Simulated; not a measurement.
# Br8Pa2, r2SCAN +U: a self-consistent calculation at fixed positions

Program: an electronic-structure code (development build), plane waves with its own PAW datasets. The cell is strained, with displaced atoms. It was generated, and needn't be a real material.

## Input

Lengths are in Å, energies in eV and positions fractional. Keys for the starting density, mixing and convergence are left out.

```yaml
crystal:
  lattice:
    - [-4.289319, 4.373895, 3.888386]
    - [4.381689, -4.304985, 3.914402]
    - [4.260948, 4.276613, -3.811967]
  atoms:
    - { symbol: Br, position: [0.344448, 0.817063, 0.566242] }
    - { symbol: Br, position: [0.81096, 0.736392, 0.443927] }
    - { symbol: Br, position: [0.756377, 0.786197, 0.956854] }
    - { symbol: Br, position: [0.773584, 0.336245, 0.031903] }
    - { symbol: Br, position: [0.610087, 0.199467, 0.418338] }
    - { symbol: Br, position: [0.205311, 0.644101, 0.957645] }
    - { symbol: Br, position: [0.28532, 0.247971, 0.096718] }
    - { symbol: Br, position: [0.239895, 0.266606, 0.5695] }
    - { symbol: Pa, position: [0.1278, 0.898187, 0.252027] }
    - { symbol: Pa, position: [0.880582, 0.142177, 0.737693] }
kpoints:
  mp_grid: { grid: [3, 3, 3], shift: [0.5, 0.5, 0.0] }
magnetization:
  spin_polarized: false
scf:
  occupations: { method: fermi_dirac }
  lower_state_search: "off"
hamiltonian:
  pseudopotentials: { kind: paw }
  xc: r2scan
  hubbard:
    projectors: all-electron-ortho-atomic
    sites: [{ species: Pa, l: f, u_eff: 4.6 }]
basis:
  ecutwfc: 500
```

## Result

- Free energy: -49667.7654 eV per cell, -4966.7765 eV per atom (its zero depends on the PAW datasets)
- Energy extrapolated to zero smearing: -49667.6581 eV per cell
- Valence electrons: 82
- k-points at the start of the run: 14
- Spin: not polarised

Electrons near each atom are the smooth valence density's integral over a sphere (radii in Å: Br 1.40, Pa 1.40). The spheres may overlap, only waves up to 11 Å⁻¹ are summed, and the values aren't ionic charges.

| Atom | Electrons |
|---|---|
| Br 1 | 6.19 |
| Br 2 | 6.19 |
| Br 3 | 6.27 |
| Br 4 | 6.21 |
| Br 5 | 6.23 |
| Br 6 | 6.21 |
| Br 7 | 6.18 |
| Br 8 | 6.26 |
| Pa 9 | 9.67 |
| Pa 10 | 9.63 |

Eigenvalues of the Hubbard occupation matrices (for one spin):

- Pa 9 5f: 0.02 0.03 0.04 0.05 0.07 0.08 0.38
- Pa 10 5f: 0.01 0.01 0.02 0.02 0.04 0.04 0.72

Long-wave Fourier components of the smooth valence density, as its integral over the cell times exp(-iG·r), in electrons:

| h k l | d, Å | Re | Im |
|---|---|---|---|
| 1 -1 0 | 6.134 | 1.30 | -3.94 |
| 0 0 1 | 6.092 | -0.30 | -1.45 |
| 0 1 0 | 5.860 | 11.4 | -2.51 |
| 1 0 0 | 5.845 | 9.79 | -1.52 |
| 0 1 -1 | 5.742 | -13.7 | 2.01 |
| 1 0 -1 | 5.723 | 12.5 | 0.39 |
| 1 -1 1 | 4.325 | -19.4 | -0.55 |
| 1 -1 -1 | 4.320 | 18.1 | 4.64 |
| 1 1 -1 | 3.900 | -0.49 | -0.10 |
| 0 1 1 | 3.496 | -1.93 | -0.77 |
| 1 0 1 | 3.494 | -1.02 | 2.54 |
| 1 -2 0 | 3.490 | -2.09 | -1.60 |
| 2 -1 0 | 3.480 | 0.98 | 0.91 |
| 1 -2 1 | 3.465 | -0.92 | -3.67 |

A later search on this cell and these settings reached a lower state, so the state above isn't the ground state.
